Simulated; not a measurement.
# Ba2Zr2F12, PBE: a self-consistent calculation at fixed positions

Program: an electronic-structure code (development build), plane waves with its own PAW datasets. The cell is strained, with displaced atoms. It was generated, and needn't be a real material.

## Input

Lengths are in Å, energies in eV and positions fractional. Keys for the starting density, mixing and convergence are left out.

```yaml
crystal:
  lattice:
    - [3.833937, 5.805586, 0.027238]
    - [3.908663, -5.856125, 0.012958]
    - [-0.02884, -0.006929, -5.596736]
  atoms:
    - { symbol: Ba, position: [0.245779, 0.758711, 0.564841] }
    - { symbol: Ba, position: [0.756302, 0.238018, 0.441704] }
    - { symbol: Zr, position: [0.245505, 0.251212, 0.998766] }
    - { symbol: Zr, position: [0.743673, 0.747876, 0.986011] }
    - { symbol: F, position: [0.41828, 0.561336, 0.843519] }
    - { symbol: F, position: [0.078148, 0.921354, 0.872704] }
    - { symbol: F, position: [0.585071, 0.456176, 0.211805] }
    - { symbol: F, position: [0.921652, 0.027634, 0.155028] }
    - { symbol: F, position: [0.685225, 0.926805, 0.717936] }
    - { symbol: F, position: [0.833134, 0.560496, 0.77264] }
    - { symbol: F, position: [0.918814, 0.670634, 0.26683] }
    - { symbol: F, position: [0.592099, 0.838226, 0.228371] }
    - { symbol: F, position: [0.326542, 0.054401, 0.242704] }
    - { symbol: F, position: [0.188396, 0.424072, 0.261468] }
    - { symbol: F, position: [0.092878, 0.328831, 0.747693] }
    - { symbol: F, position: [0.456212, 0.186328, 0.713897] }
kpoints:
  mp_grid: { grid: [3, 3, 3], shift: [0.5, 0.0, 0.5] }
magnetization:
  spin_polarized: false
scf:
  occupations: { method: fermi_dirac }
  lower_state_search: "off"
hamiltonian:
  pseudopotentials: { kind: paw }
  xc: pbe
basis:
  ecutwfc: 420
```

## Result

- Free energy: -29993.5134 eV per cell, -1874.5946 eV per atom (its zero depends on the PAW datasets)
- Energy extrapolated to zero smearing: -29993.5134 eV per cell
- Valence electrons: 128
- k-points at the start of the run: 14
- Spin: not polarised

Electrons near each atom are the smooth valence density's integral over a sphere (radii in Å: Ba 1.40, Zr 1.40, F 0.96). The spheres may overlap, only waves up to 11 Å⁻¹ are summed, and the values aren't ionic charges.

| Atom | Electrons |
|---|---|
| Ba 1 | 7.32 |
| Ba 2 | 7.35 |
| Zr 3 | 9.95 |
| Zr 4 | 10.17 |
| F 5 | 6.73 |
| F 6 | 6.74 |
| F 7 | 6.70 |
| F 8 | 6.75 |
| F 9 | 6.72 |
| F 10 | 6.73 |
| F 11 | 6.71 |
| F 12 | 6.75 |
| F 13 | 6.70 |
| F 14 | 6.71 |
| F 15 | 6.75 |
| F 16 | 6.69 |

Long-wave Fourier components of the smooth valence density, as its integral over the cell times exp(-iG·r), in electrons:

| h k l | d, Å | Re | Im |
|---|---|---|---|
| 0 1 0 | 6.489 | 0.50 | 2.45 |
| 1 0 0 | 6.412 | 0.03 | 1.46 |
| 1 -1 0 | 5.830 | 21.2 | -0.30 |
| 0 0 1 | 5.596 | 16.9 | -0.89 |
| 0 1 -1 | 4.253 | 0.25 | 5.53 |
| 1 0 -1 | 4.237 | -0.04 | -1.42 |
| 0 1 1 | 4.223 | 1.41 | 2.27 |
| 1 0 1 | 4.196 | 5.77 | -0.78 |
| 1 -1 -1 | 4.043 | 34.1 | 3.15 |
| 1 -1 1 | 4.032 | 31.3 | -2.26 |
| 1 1 0 | 3.871 | -19.2 | 3.23 |
| 1 -2 0 | 3.492 | -2.51 | -1.30 |
| 2 -1 0 | 3.456 | 1.79 | -0.58 |
| 0 2 0 | 3.244 | -0.20 | 4.23 |

This state isn't known to be the ground state.
